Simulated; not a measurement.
# TeCu2Na2O6, LDA: a self-consistent calculation at fixed positions

Program: an electronic-structure code (development build), plane waves with its own PAW datasets. The cell is disordered. It was generated, and needn't be a real material.

## Input

Lengths are in Å, energies in eV and positions fractional. Keys for the starting density, mixing and convergence are left out.

```yaml
crystal:
  lattice:
    - [5.673372, 1.788281, 0.653594]
    - [0.829251, 5.78646, -0.001917]
    - [-0.967901, 0.945537, 4.716742]
  atoms:
    - { symbol: Te, position: [0.717077, 0.777224, 0.333068] }
    - { symbol: Cu, position: [0.91175, 0.89337, 0.869288] }
    - { symbol: Cu, position: [0.69709, 0.238702, 0.39757] }
    - { symbol: Na, position: [0.212023, 0.163615, 0.401629] }
    - { symbol: Na, position: [0.832425, 0.421523, 0.866806] }
    - { symbol: O, position: [0.475919, 0.626404, 0.129188] }
    - { symbol: O, position: [0.539247, 0.89795, 0.788963] }
    - { symbol: O, position: [0.393483, 0.686612, 0.461755] }
    - { symbol: O, position: [0.309715, 0.704871, 0.800887] }
    - { symbol: O, position: [0.41705, 0.328913, 0.709254] }
    - { symbol: O, position: [0.344846, 0.416903, 0.043107] }
kpoints:
  mp_grid: { grid: [4, 4, 4], shift: [0.0, 0.0, 0.5] }
magnetization:
  spin_polarized: false
scf:
  occupations: { method: fermi_dirac, width: 0.0419 }
  lower_state_search: "off"
hamiltonian:
  pseudopotentials: { kind: paw }
  xc: lda
basis:
  ecutwfc: 420
```

## Result

- Free energy: -26180.9509 eV per cell, -2380.0864 eV per atom (its zero depends on the PAW datasets)
- Energy extrapolated to zero smearing: -26180.9300 eV per cell
- Valence electrons: 108
- k-points at the start of the run: 32
- Spin: not polarised

Electrons near each atom are the smooth valence density's integral over a sphere (radii in Å: Te 1.40, Cu 1.40, Na 1.40, O 0.95). The spheres may overlap, only waves up to 11 Å⁻¹ are summed, and the values aren't ionic charges.

| Atom | Electrons |
|---|---|
| Te 1 | 14.01 |
| Cu 2 | 18.25 |
| Cu 3 | 18.32 |
| Na 4 | 8.36 |
| Na 5 | 8.34 |
| O 6 | 5.45 |
| O 7 | 5.34 |
| O 8 | 5.41 |
| O 9 | 5.35 |
| O 10 | 5.28 |
| O 11 | 5.32 |

Long-wave Fourier components of the smooth valence density, as its integral over the cell times exp(-iG·r), in electrons:

| h k l | d, Å | Re | Im |
|---|---|---|---|
| 1 0 0 | 5.372 | -12.6 | 22.3 |
| 0 1 0 | 5.179 | 3.88 | 5.58 |
| 1 1 0 | 4.982 | 12.4 | 11.4 |
| 0 0 1 | 4.815 | -4.33 | 1.46 |
| 0 1 1 | 3.921 | -12.6 | 20.1 |
| 1 0 -1 | 3.790 | 5.88 | -14.9 |
| 1 1 1 | 3.622 | -8.02 | 11.2 |
| 1 0 1 | 3.410 | 18.1 | 7.52 |
| 1 1 -1 | 3.322 | 8.97 | 4.28 |
| 0 1 -1 | 3.231 | 4.74 | 11.1 |
| 1 -1 0 | 3.107 | 12.7 | 5.79 |
| 2 1 0 | 2.980 | -10.4 | 8.01 |
| 1 2 0 | 2.881 | -5.81 | 2.45 |
| 1 -1 -1 | 2.849 | 7.71 | 2.58 |

This state isn't known to be the ground state.
